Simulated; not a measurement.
# Ce2Pt5AuGe3, a composed functional: a self-consistent calculation at fixed positions

Program: an electronic-structure code (development build), plane waves with its own PAW datasets. The cell is a crystal's, with a point defect. It was generated, and needn't be a real material.

## Input

Lengths are in Å, energies in eV and positions fractional. Keys for the starting density, mixing and convergence are left out.

```yaml
crystal:
  lattice:
    - [3.974023, 6.874592, -0.012401]
    - [-3.961708, 6.867482, -0.01426]
    - [0.000997, -0.008253, 4.255346]
  atoms:
    - { symbol: Ce, position: [0.337066, 0.329841, 0.003638] }
    - { symbol: Ce, position: [0.664356, 0.672299, 0.997337] }
    - { symbol: Pt, position: [0.707498, 0.293766, 0.511258] }
    - { symbol: Au, position: [0.280273, 0.996334, 0.498155] }
    - { symbol: Pt, position: [0.003698, 0.698699, 0.495616] }
    - { symbol: Ge, position: [0.378134, 0.620563, 0.494033] }
    - { symbol: Ge, position: [0.615106, 0.001794, 0.507023] }
    - { symbol: Ge, position: [0.002747, 0.381993, 0.510513] }
    - { symbol: Pt, position: [0.186715, 0.814842, 0.996036] }
    - { symbol: Pt, position: [0.817447, 0.001699, 0.009351] }
    - { symbol: Pt, position: [0.998096, 0.188007, 0.011416] }
kpoints:
  mp_grid: { grid: [3, 3, 4], shift: [0.0, 0.5, 0.0] }
magnetization:
  spin_polarized: false
scf:
  occupations: { method: fermi_dirac }
  lower_state_search: standard
hamiltonian:
  pseudopotentials: { kind: paw }
  xc: { exchange: r2scan, correlation: pbe }
basis:
  ecutwfc: 500
```

## Result

- Free energy: -101926.9669 eV per cell, -9266.0879 eV per atom (its zero depends on the PAW datasets)
- Energy extrapolated to zero smearing: -101926.7270 eV per cell
- Valence electrons: 175
- k-points at the start of the run: 19
- Spin: not polarised

Electrons near each atom are the smooth valence density's integral over a sphere (radii in Å: Ce 1.40, Pt 1.40, Au 1.40, Ge 1.40). The spheres may overlap, only waves up to 11 Å⁻¹ are summed, and the values aren't ionic charges.

| Atom | Electrons |
|---|---|
| Ce 1 | 9.18 |
| Ce 2 | 9.17 |
| Pt 3 | 16.86 |
| Au 4 | 17.88 |
| Pt 5 | 16.88 |
| Ge 6 | 13.08 |
| Ge 7 | 13.02 |
| Ge 8 | 13.08 |
| Pt 9 | 17.10 |
| Pt 10 | 17.07 |
| Pt 11 | 17.10 |

Long-wave Fourier components of the smooth valence density, as its integral over the cell times exp(-iG·r), in electrons:

| h k l | d, Å | Re | Im |
|---|---|---|---|
| 1 0 0 | 6.878 | 21.9 | -2.12 |
| 1 1 0 | 6.871 | 21.9 | -1.59 |
| 0 1 0 | 6.867 | 21.3 | -0.05 |
| 0 0 1 | 4.255 | -20.9 | -0.24 |
| 2 1 0 | 3.970 | -20.9 | -9.82 |
| 1 -1 0 | 3.968 | -20.9 | 7.48 |
| 1 2 0 | 3.964 | -16.9 | 5.78 |
| 1 1 -1 | 3.624 | 15.1 | 1.54 |
| 1 0 -1 | 3.621 | 15.7 | 2.93 |
| 0 1 -1 | 3.621 | 15.0 | 0.66 |
| 1 0 1 | 3.616 | 14.0 | 0.94 |
| 0 1 1 | 3.613 | 16.2 | -1.32 |
| 1 1 1 | 3.611 | 15.8 | 0.36 |
| 2 0 0 | 3.439 | -7.91 | -1.51 |

This state isn't known to be the ground state.
